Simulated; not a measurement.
# Tl3ClSe3, r2SCAN: a self-consistent calculation at fixed positions

Program: an electronic-structure code (development build), plane waves with its own PAW datasets. The cell is a slab in vacuum. It was generated, and needn't be a real material.

## Input

Lengths are in Å, energies in eV and positions fractional. Keys for the starting density, mixing and convergence are left out.

```yaml
crystal:
  lattice:
    - [6.211793, 0.0, 0.0]
    - [-1.703581, 5.972037, 0.0]
    - [0.0, 0.0, 17.73136415]
  atoms:
    - { symbol: Tl, position: [0.527277, 0.904186, 0.41250054] }
    - { symbol: Tl, position: [0.9245, 0.562703, 0.39729247] }
    - { symbol: Tl, position: [0.715774, 0.723564, 0.60270754] }
    - { symbol: Cl, position: [0.159492, 0.161231, 0.53576659] }
    - { symbol: Se, position: [0.836074, 0.166672, 0.53309287] }
    - { symbol: Se, position: [0.217945, 0.835862, 0.54481402] }
    - { symbol: Se, position: [0.322872, 0.362543, 0.41110817] }
kpoints:
  mp_grid: { grid: [3, 3, 1], shift: [0.5, 0.5, 0.0] }
magnetization:
  spin_polarized: false
scf:
  occupations: { method: fermi_dirac }
hamiltonian:
  pseudopotentials: { kind: paw }
  xc: r2scan
basis:
  ecutwfc: 500
efield:
  axis: 3
  dipole_correction: true
```

## Result

- Free energy: -51891.6070 eV per cell, -7413.0867 eV per atom (its zero depends on the PAW datasets)
- Energy extrapolated to zero smearing: -51891.5758 eV per cell
- Valence electrons: 94
- k-points at the start of the run: 5
- Spin: not polarised

Electrons near each atom are the smooth valence density's integral over a sphere (radii in Å: Tl 1.40, Cl 1.28, Se 1.40). The spheres may overlap, only waves up to 11 Å⁻¹ are summed, and the values aren't ionic charges.

| Atom | Electrons |
|---|---|
| Tl 1 | 11.19 |
| Tl 2 | 11.14 |
| Tl 3 | 11.15 |
| Cl 4 | 6.53 |
| Se 5 | 15.26 |
| Se 6 | 15.06 |
| Se 7 | 14.86 |

Long-wave Fourier components of the smooth valence density, as its integral over the cell times exp(-iG·r), in electrons:

| h k l | d, Å | Re | Im |
|---|---|---|---|
| 0 0 1 | 17.731 | -81.9 | -5.90 |
| 0 0 2 | 8.866 | 51.2 | 7.34 |
| 1 0 0 | 5.973 | 3.52 | -2.42 |
| 0 1 0 | 5.972 | 5.30 | 4.80 |
| 0 0 3 | 5.910 | -15.4 | -2.46 |
| 1 0 1 | 5.661 | -11.0 | 8.19 |
| 1 0 -1 | 5.661 | 2.52 | -1.47 |
| 0 1 1 | 5.660 | -13.4 | 6.87 |
| 0 1 -1 | 5.660 | -0.92 | -11.8 |
| 1 -1 0 | 4.958 | -1.71 | 6.07 |
| 1 0 2 | 4.954 | 16.3 | -14.5 |
| 1 0 -2 | 4.954 | -4.16 | 4.03 |
| 0 1 2 | 4.953 | 21.2 | -18.8 |
| 0 1 -2 | 4.953 | 1.80 | 12.6 |

This state isn't known to be the ground state.
